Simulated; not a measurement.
# Ga2S6Co2, PBE +U: a self-consistent calculation at fixed positions

Program: an electronic-structure code (development build), plane waves with its own PAW datasets. The cell is a known structure type with other elements put in, at an estimated volume. It was generated, and needn't be a real material.

## Input

Lengths are in Å, energies in eV and positions fractional. Keys for the starting density, mixing and convergence are left out.

```yaml
crystal:
  lattice:
    - [8.44723, 0.0, 0.0]
    - [0.0, 4.223615, 0.0]
    - [0.0, 0.0, 4.223615]
  atoms:
    - { symbol: Ga, position: [0.0, 0.0, 0.0] }
    - { symbol: Ga, position: [0.5, 0.0, 0.0] }
    - { symbol: S, position: [0.25, 0.5, 0.0] }
    - { symbol: S, position: [0.75, 0.5, 0.0] }
    - { symbol: S, position: [0.0, 0.5, 0.5] }
    - { symbol: S, position: [0.5, 0.5, 0.5] }
    - { symbol: S, position: [0.25, 0.0, 0.5] }
    - { symbol: S, position: [0.75, 0.0, 0.5] }
    - { symbol: Co, position: [0.25, 0.5, 0.5] }
    - { symbol: Co, position: [0.75, 0.5, 0.5] }
kpoints:
  mp_grid: { grid: [2, 4, 4], shift: [0.5, 0.0, 0.0] }
magnetization:
  spin_polarized: true
scf:
  occupations: { method: fermi_dirac }
hamiltonian:
  pseudopotentials: { kind: paw }
  xc: pbe
  hubbard:
    projectors: all-electron-ortho-atomic
    sites: [{ species: Co, l: d, u_eff: 2.58 }]
    double_counting: amf
basis:
  ecutwfc: 420
```

## Result

- Free energy: -23226.9250 eV per cell, -2322.6925 eV per atom (its zero depends on the PAW datasets)
- Energy extrapolated to zero smearing: -23226.7631 eV per cell
- Valence electrons: 96
- k-points at the start of the run: 6
- Spin: collinear
- Total spin moment of the cell: about 1.0 μB

Electrons near each atom are the smooth valence density's integral over a sphere (radii in Å: Ga 1.40, S 1.32, Co 1.39). The spheres may overlap, only waves up to 11 Å⁻¹ are summed, and the values aren't ionic charges. The spin moments are the program's own, from other spheres that don't overlap.

| Atom | Electrons | Spin moment, μB |
|---|---|---|
| Ga 1 | 11.65 | 0.00 |
| Ga 2 | 11.65 | 0.00 |
| S 3 | 5.51 | 0.01 |
| S 4 | 5.51 | 0.01 |
| S 5 | 5.49 | 0.02 |
| S 6 | 5.49 | 0.02 |
| S 7 | 5.51 | 0.01 |
| S 8 | 5.51 | 0.01 |
| Co 9 | 18.18 | 0.42 |
| Co 10 | 18.18 | 0.42 |

Long-wave Fourier components of the smooth valence density, as its integral over the cell times exp(-iG·r), in electrons:

| h k l | d, Å | Re | Im |
|---|---|---|---|
| 0 0 1 | 4.224 | -15.6 | 0.00 |
| 0 1 0 | 4.224 | -15.6 | 0.00 |
| 2 0 0 | 4.224 | -15.6 | 0.00 |
| 0 1 1 | 2.986 | 37.8 | 0.00 |
| 0 1 -1 | 2.986 | 37.8 | 0.00 |
| 2 0 1 | 2.986 | 37.8 | 0.00 |
| 2 0 -1 | 2.986 | 37.8 | 0.00 |
| 2 1 0 | 2.986 | 37.8 | 0.00 |
| 2 -1 0 | 2.986 | 37.8 | 0.00 |
| 2 1 1 | 2.438 | 3.56 | 0.00 |
| 2 1 -1 | 2.438 | 3.56 | 0.00 |
| 2 -1 1 | 2.438 | 3.56 | 0.00 |
| 2 -1 -1 | 2.438 | 3.56 | 0.00 |
| 0 0 2 | 2.112 | 40.6 | 0.00 |

This state isn't known to be the ground state.
